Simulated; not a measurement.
# Ni3O6Ag6, LDA: a self-consistent calculation at fixed positions

Program: an electronic-structure code (development build), plane waves with its own PAW datasets. The cell is a slab in vacuum. It was generated, and needn't be a real material.

## Input

Lengths are in Å, energies in eV and positions fractional. Keys for the starting density, mixing and convergence are left out.

```yaml
crystal:
  lattice:
    - [2.883785, 0.0, 0.0]
    - [-1.308159, 7.860186, 0.0]
    - [0.0, 0.0, 23.77932587]
  atoms:
    - { symbol: Ni, position: [0.759475, 0.055383, 0.39550082] }
    - { symbol: Ni, position: [0.240947, 0.044569, 0.50002857] }
    - { symbol: Ni, position: [0.816089, 0.115477, 0.60762304] }
    - { symbol: O, position: [0.195713, 0.933933, 0.43565729] }
    - { symbol: O, position: [0.796426, 0.960333, 0.54456424] }
    - { symbol: O, position: [0.312449, 0.994219, 0.64254664] }
    - { symbol: O, position: [0.257673, 0.113427, 0.35745336] }
    - { symbol: O, position: [0.876952, 0.20194, 0.46075647] }
    - { symbol: O, position: [0.355377, 0.21467, 0.5622789] }
    - { symbol: Ag, position: [0.077926, 0.67348, 0.37175421] }
    - { symbol: Ag, position: [0.598653, 0.691342, 0.47506414] }
    - { symbol: Ag, position: [0.246793, 0.739087, 0.57953645] }
    - { symbol: Ag, position: [0.450224, 0.400094, 0.41493731] }
    - { symbol: Ag, position: [0.979601, 0.420789, 0.52518233] }
    - { symbol: Ag, position: [0.562733, 0.468039, 0.62614617] }
kpoints:
  mp_grid: { grid: [6, 3, 1], shift: [0.5, 0.5, 0.0] }
magnetization:
  spin_polarized: false
scf:
  occupations: { method: cold, width: 0.1334 }
  lower_state_search: "off"
hamiltonian:
  pseudopotentials: { kind: paw }
  xc: lda
efield:
  axis: 3
  dipole_correction: true
basis:
  ecutwfc: 420
```

## Result

- Free energy: -65386.2286 eV per cell, -4359.0819 eV per atom (its zero depends on the PAW datasets)
- Energy extrapolated to zero smearing: -65386.2284 eV per cell
- Valence electrons: 204
- k-points at the start of the run: 9
- Spin: not polarised

Electrons near each atom are the smooth valence density's integral over a sphere (radii in Å: Ni 1.38, O 0.95, Ag 1.40). The spheres may overlap, only waves up to 11 Å⁻¹ are summed, and the values aren't ionic charges.

| Atom | Electrons |
|---|---|
| Ni 1 | 18.91 |
| Ni 2 | 18.91 |
| Ni 3 | 18.34 |
| O 4 | 5.65 |
| O 5 | 5.65 |
| O 6 | 5.47 |
| O 7 | 5.61 |
| O 8 | 5.57 |
| O 9 | 5.60 |
| Ag 10 | 17.97 |
| Ag 11 | 18.08 |
| Ag 12 | 18.04 |
| Ag 13 | 18.04 |
| Ag 14 | 18.14 |
| Ag 15 | 18.00 |

Long-wave Fourier components of the smooth valence density, as the integral over the cell of the density times exp(-iG·r), in electrons:

| h k l | d, Å | Re | Im |
|---|---|---|---|
| 0 0 1 | 23.779 | -172 | -0.30 |
| 0 0 2 | 11.890 | 94.5 | 0.18 |
| 0 0 3 | 7.926 | -11.1 | 0.46 |
| 0 1 0 | 7.860 | 6.10 | -5.27 |
| 0 1 1 | 7.463 | 0.14 | 2.18 |
| 0 1 -1 | 7.463 | -11.1 | 6.73 |
| 0 1 2 | 6.557 | -2.70 | 0.63 |
| 0 1 -2 | 6.557 | 10.4 | -5.02 |
| 0 0 4 | 5.945 | -40.1 | -1.32 |
| 0 1 3 | 5.581 | -0.12 | -2.08 |
| 0 1 -3 | 5.581 | -3.88 | 0.27 |
| 0 0 5 | 4.756 | 44.6 | 1.98 |
| 0 1 4 | 4.741 | 5.36 | 2.33 |
| 0 1 -4 | 4.741 | -4.50 | 5.31 |

This state isn't known to be the ground state. Spin polarisation was switched off, and a magnetic state may lie much lower.
